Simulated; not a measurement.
# Ca2Al4, a composed functional: a self-consistent calculation at fixed positions

Program: an electronic-structure code (development build), plane waves with its own PAW datasets. The cell is strained, with displaced atoms. It was generated, and needn't be a real material.

## Input

Lengths are in Å, energies in eV and positions fractional. Keys for the starting density, mixing and convergence are left out.

```yaml
crystal:
  lattice:
    - [-0.051897, 4.078987, 4.014827]
    - [4.056379, 0.046025, 3.916904]
    - [3.982074, 3.90676, 0.120331]
  atoms:
    - { symbol: Ca, position: [0.129138, 0.129569, 0.120397] }
    - { symbol: Ca, position: [0.874118, 0.892132, 0.862183] }
    - { symbol: Al, position: [0.499936, 0.506942, 0.486968] }
    - { symbol: Al, position: [0.01123, 0.489833, 0.49482] }
    - { symbol: Al, position: [0.496561, 0.498214, 0.988627] }
    - { symbol: Al, position: [0.497574, 0.015348, 0.481642] }
kpoints:
  mp_grid: { grid: [2, 2, 2], shift: [0, 0, 0] }
magnetization:
  spin_polarized: false
scf:
  occupations: { method: gaussian, width: 0.0865 }
hamiltonian:
  pseudopotentials: { kind: paw }
  xc:
    exchange: pbe
    correlation: pbe
    exx: { coeff: 0.272, omega: 0.285 }
basis:
  ecutwfc: 420
```

## Result

The hybrid ran on the mesh above. Its free energy and density were then corrected to a 4×4×4 mesh, by adding the change that a PBE run showed between the two meshes.

- Free energy: -5788.6109 eV per cell, -964.7685 eV per atom (its zero depends on the PAW datasets)
- Valence electrons: 32
- k-points at the start of the run: 8
- Spin: not polarised

Electrons near each atom are the smooth valence density's integral over a sphere (radii in Å: Ca 1.40, Al 1.40). The spheres may overlap, only waves up to 11 Å⁻¹ are summed, and the values aren't ionic charges.

| Atom | Electrons |
|---|---|
| Ca 1 | 8.50 |
| Ca 2 | 8.49 |
| Al 3 | 2.07 |
| Al 4 | 2.07 |
| Al 5 | 2.10 |
| Al 6 | 2.09 |

Long-wave Fourier components of the smooth valence density, as the integral over the cell of the density times exp(-iG·r), in electrons:

| h k l | d, Å | Re | Im |
|---|---|---|---|
| 1 0 0 | 4.711 | 7.28 | -0.29 |
| 1 1 1 | 4.632 | -7.46 | 0.46 |
| 0 1 0 | 4.554 | 7.82 | -0.95 |
| 0 0 1 | 4.444 | 7.16 | 0.32 |
| 0 1 1 | 4.044 | 0.24 | 0.04 |
| 1 0 1 | 3.964 | -0.58 | 0.20 |
| 1 1 0 | 3.901 | 0.30 | 0.06 |
| 1 -1 0 | 2.877 | 10.7 | 0.66 |
| 2 1 1 | 2.861 | -10.6 | 0.28 |
| 1 2 1 | 2.817 | -10.5 | 0.84 |
| 1 0 -1 | 2.798 | 10.4 | -0.68 |
| 1 1 2 | 2.787 | -10.4 | -0.29 |
| 0 1 -1 | 2.706 | 10.1 | -1.19 |
| 1 -1 -1 | 2.456 | 6.95 | -0.01 |

This state isn't known to be the ground state.
